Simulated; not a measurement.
# Li2Be2Si2N6, a composed functional: a self-consistent calculation at fixed positions

Program: an electronic-structure code (development build), plane waves with its own PAW datasets. The cell is a known structure type with other elements put in, then strained and with its atoms displaced. It was generated, and needn't be a real material.

## Input

Lengths are in Å, energies in eV and positions fractional. Keys for the starting density, mixing and convergence are left out.

```yaml
crystal:
  lattice:
    - [4.921289, -0.007325, 0.017529]
    - [2.408824, 4.289065, 0.032226]
    - [1.954682, 1.590377, 5.663973]
  atoms:
    - { symbol: Li, position: [0.75005, 0.131461, 0.159934] }
    - { symbol: Li, position: [0.251119, 0.864882, 0.837733] }
    - { symbol: Be, position: [0.329939, 0.70024, 0.368176] }
    - { symbol: Be, position: [0.647663, 0.267874, 0.650663] }
    - { symbol: Si, position: [0.06609, 0.411556, 0.257716] }
    - { symbol: Si, position: [0.931218, 0.617227, 0.72105] }
    - { symbol: "N", position: [0.108792, 0.714582, 0.183739] }
    - { symbol: "N", position: [0.870862, 0.315941, 0.787263] }
    - { symbol: "N", position: [0.32221, 0.078767, 0.261198] }
    - { symbol: "N", position: [0.642727, 0.895292, 0.757904] }
    - { symbol: "N", position: [0.252083, 0.581629, 0.676147] }
    - { symbol: "N", position: [0.745803, 0.430791, 0.321445] }
kpoints:
  mp_grid: { grid: [4, 4, 3], shift: [0.0, 0.0, 0.0] }
magnetization:
  spin_polarized: false
scf:
  occupations: { method: fermi_dirac }
  lower_state_search: "off"
hamiltonian:
  pseudopotentials: { kind: paw }
  xc: { exchange: r2scan, correlation: pbesol }
basis:
  ecutwfc: 500
```

## Result

- Free energy: -4194.3434 eV per cell, -349.5286 eV per atom (its zero depends on the PAW datasets)
- Energy extrapolated to zero smearing: -4194.2556 eV per cell
- Valence electrons: 48
- k-points at the start of the run: 26
- Spin: not polarised

Electrons near each atom are the smooth valence density's integral over a sphere (radii in Å: Li 1.40, Be 1.31, Si 1.40, N 1.02). The spheres may overlap, only waves up to 11 Å⁻¹ are summed, and the values aren't ionic charges.

| Atom | Electrons |
|---|---|
| Li 1 | 3.33 |
| Li 2 | 3.62 |
| Be 3 | 3.31 |
| Be 4 | 3.14 |
| Si 5 | 7.71 |
| Si 6 | 7.88 |
| N 7 | 5.20 |
| N 8 | 5.09 |
| N 9 | 5.08 |
| N 10 | 5.22 |
| N 11 | 5.31 |
| N 12 | 5.20 |

Long-wave Fourier components of the smooth valence density, as its integral over the cell times exp(-iG·r), in electrons:

| h k l | d, Å | Re | Im |
|---|---|---|---|
| 0 0 1 | 5.648 | -0.81 | 0.36 |
| 1 0 0 | 4.238 | 3.99 | -0.20 |
| 0 1 0 | 4.125 | -3.47 | 1.53 |
| 1 1 1 | 4.060 | -1.28 | 0.09 |
| 0 1 1 | 3.881 | 0.55 | 0.01 |
| 1 1 0 | 3.875 | 1.35 | -1.06 |
| 1 0 1 | 3.689 | -1.32 | -0.93 |
| 1 0 -1 | 3.153 | 4.66 | 1.15 |
| 0 1 -1 | 2.964 | 7.00 | 1.25 |
| 1 1 2 | 2.918 | 13.9 | 0.60 |
| 0 0 2 | 2.824 | -19.5 | -0.56 |
| 1 1 -1 | 2.720 | 1.52 | 1.08 |
| 0 1 2 | 2.705 | 3.33 | 0.47 |
| 1 0 2 | 2.548 | -4.67 | -1.74 |

This state isn't known to be the ground state.
